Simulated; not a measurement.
# Pt4In2Sr4, PBE: a self-consistent calculation at fixed positions

Program: an electronic-structure code (development build), plane waves with its own PAW datasets. The cell is strained, with displaced atoms. It was generated, and needn't be a real material.

## Input

Lengths are in Å, energies in eV and positions fractional. Keys for the starting density, mixing and convergence are left out.

```yaml
crystal:
  lattice:
    - [5.085645, 2.972086, 0.00892]
    - [5.099814, -2.996376, -0.00516]
    - [1.873592, -0.023479, -8.005496]
  atoms:
    - { symbol: Pt, position: [0.266285, 0.003239, 0.99592] }
    - { symbol: Pt, position: [0.009133, 0.740171, 0.495361] }
    - { symbol: Pt, position: [0.733823, 0.99592, 0.980536] }
    - { symbol: Pt, position: [0.000723, 0.268691, 0.494697] }
    - { symbol: In, position: [0.131871, 0.864772, 0.747813] }
    - { symbol: In, position: [0.866767, 0.145374, 0.248912] }
    - { symbol: Sr, position: [0.48086, 0.177103, 0.660419] }
    - { symbol: Sr, position: [0.781078, 0.507177, 0.85185] }
    - { symbol: Sr, position: [0.50408, 0.8171, 0.343407] }
    - { symbol: Sr, position: [0.232779, 0.498548, 0.149147] }
kpoints:
  mp_grid: { grid: [4, 4, 3], shift: [0.5, 0.0, 0.5] }
magnetization:
  spin_polarized: false
scf:
  occupations: { method: fermi_dirac, width: 0.0209 }
  lower_state_search: "off"
hamiltonian:
  pseudopotentials: { kind: paw }
  xc: pbe
basis:
  ecutwfc: 420
```

## Result

- Free energy: -75472.1474 eV per cell, -7547.2147 eV per atom (its zero depends on the PAW datasets)
- Energy extrapolated to zero smearing: -75472.1440 eV per cell
- Valence electrons: 138
- k-points at the start of the run: 24
- Spin: not polarised

Electrons near each atom are the smooth valence density's integral over a sphere (radii in Å: Pt 1.40, In 1.40, Sr 1.40). The spheres may overlap, only waves up to 11 Å⁻¹ are summed, and the values aren't ionic charges.

| Atom | Electrons |
|---|---|
| Pt 1 | 17.03 |
| Pt 2 | 16.99 |
| Pt 3 | 17.02 |
| Pt 4 | 16.99 |
| In 5 | 11.72 |
| In 6 | 11.65 |
| Sr 7 | 8.13 |
| Sr 8 | 8.11 |
| Sr 9 | 8.10 |
| Sr 10 | 8.10 |

Long-wave Fourier components of the smooth valence density, as its integral over the cell times exp(-iG·r), in electrons:

| h k l | d, Å | Re | Im |
|---|---|---|---|
| 0 0 1 | 8.006 | 0.70 | 1.51 |
| 0 1 0 | 5.122 | 32.5 | 0.09 |
| 1 0 0 | 5.106 | 29.0 | -1.66 |
| 1 1 0 | 4.959 | 5.58 | -0.77 |
| 1 1 1 | 4.724 | -1.26 | -1.40 |
| 0 1 1 | 4.574 | 14.5 | 2.79 |
| 1 0 1 | 4.544 | -19.7 | 0.63 |
| 1 0 -1 | 4.100 | -25.8 | 1.85 |
| 0 1 -1 | 4.095 | 24.8 | -2.99 |
| 0 0 2 | 4.003 | 26.1 | 5.43 |
| 1 1 -1 | 3.843 | 1.73 | 1.50 |
| 1 1 2 | 3.532 | -2.19 | -1.00 |
| 0 1 2 | 3.358 | 3.30 | 3.64 |
| 1 0 2 | 3.339 | 1.19 | 0.35 |

This state isn't known to be the ground state.
